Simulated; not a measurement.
# GeBaAg2Se4, HSE06: a self-consistent calculation at fixed positions

Program: an electronic-structure code (development build), plane waves with its own PAW datasets. The cell is strained, with displaced atoms. It was generated, and needn't be a real material.

## Input

Lengths are in Å, energies in eV and positions fractional. Keys for the starting density, mixing and convergence are left out.

```yaml
crystal:
  lattice:
    - [-3.487111, 3.52601, 3.981316]
    - [3.509487, -3.63253, 4.094194]
    - [3.436393, 3.583244, -4.075059]
  atoms:
    - { symbol: Ge, position: [0.466411, 0.497856, 0.029358] }
    - { symbol: Ba, position: [0.026921, 0.95747, 0.008188] }
    - { symbol: Ag, position: [0.681203, 0.183738, 0.490218] }
    - { symbol: Ag, position: [0.292537, 0.755332, 0.486058] }
    - { symbol: Se, position: [0.912413, 0.889637, 0.439112] }
    - { symbol: Se, position: [0.459016, 0.467585, 0.610828] }
    - { symbol: Se, position: [0.183815, 0.565611, 0.042034] }
    - { symbol: Se, position: [0.521579, 0.119465, 0.00962] }
kpoints:
  mp_grid: { grid: [2, 2, 2], shift: [0, 0, 0] }
magnetization:
  spin_polarized: false
scf:
  occupations: { method: fermi_dirac }
hamiltonian:
  pseudopotentials: { kind: paw }
  xc: hse06
basis:
  ecutwfc: 420
```

## Result

The hybrid ran on the mesh above. Its free energy and density were then corrected to a 4×4×4 mesh, by adding the change that a PBE run showed between the two meshes.

- Free energy: -47323.6172 eV per cell, -5915.4522 eV per atom (its zero depends on the PAW datasets)
- Valence electrons: 126
- k-points at the start of the run: 8
- Spin: not polarised

Electrons near each atom are the smooth valence density's integral over a sphere (radii in Å: Ge 1.40, Ba 1.40, Ag 1.40, Se 1.40). The spheres may overlap, only waves up to 11 Å⁻¹ are summed, and the values aren't ionic charges.

| Atom | Electrons |
|---|---|
| Ge 1 | 13.37 |
| Ba 2 | 7.40 |
| Ag 3 | 18.06 |
| Ag 4 | 18.26 |
| Se 5 | 15.05 |
| Se 6 | 15.11 |
| Se 7 | 15.72 |
| Se 8 | 15.08 |

Long-wave Fourier components of the smooth valence density, as the integral over the cell of the density times exp(-iG·r), in electrons:

| h k l | d, Å | Re | Im |
|---|---|---|---|
| 0 1 -1 | 5.405 | -20.8 | -1.30 |
| 0 1 0 | 5.279 | -3.81 | 5.15 |
| 1 0 0 | 5.266 | -26.2 | -11.6 |
| 1 0 -1 | 5.252 | -3.67 | -6.03 |
| 1 -1 0 | 5.003 | -8.51 | 3.18 |
| 0 0 1 | 4.933 | -10.7 | -5.63 |
| 1 1 -1 | 4.037 | -34.5 | 0.47 |
| 1 -1 1 | 3.553 | 4.29 | 5.28 |
| 1 -1 -1 | 3.473 | 1.77 | -6.97 |
| 0 2 -1 | 3.176 | 35.2 | -25.6 |
| 1 1 -2 | 3.146 | 26.1 | 42.4 |
| 2 0 -1 | 3.108 | 24.4 | -23.7 |
| 1 1 0 | 3.102 | 40.6 | 43.7 |
| 1 -2 1 | 2.987 | -0.62 | -23.1 |

This state isn't known to be the ground state.
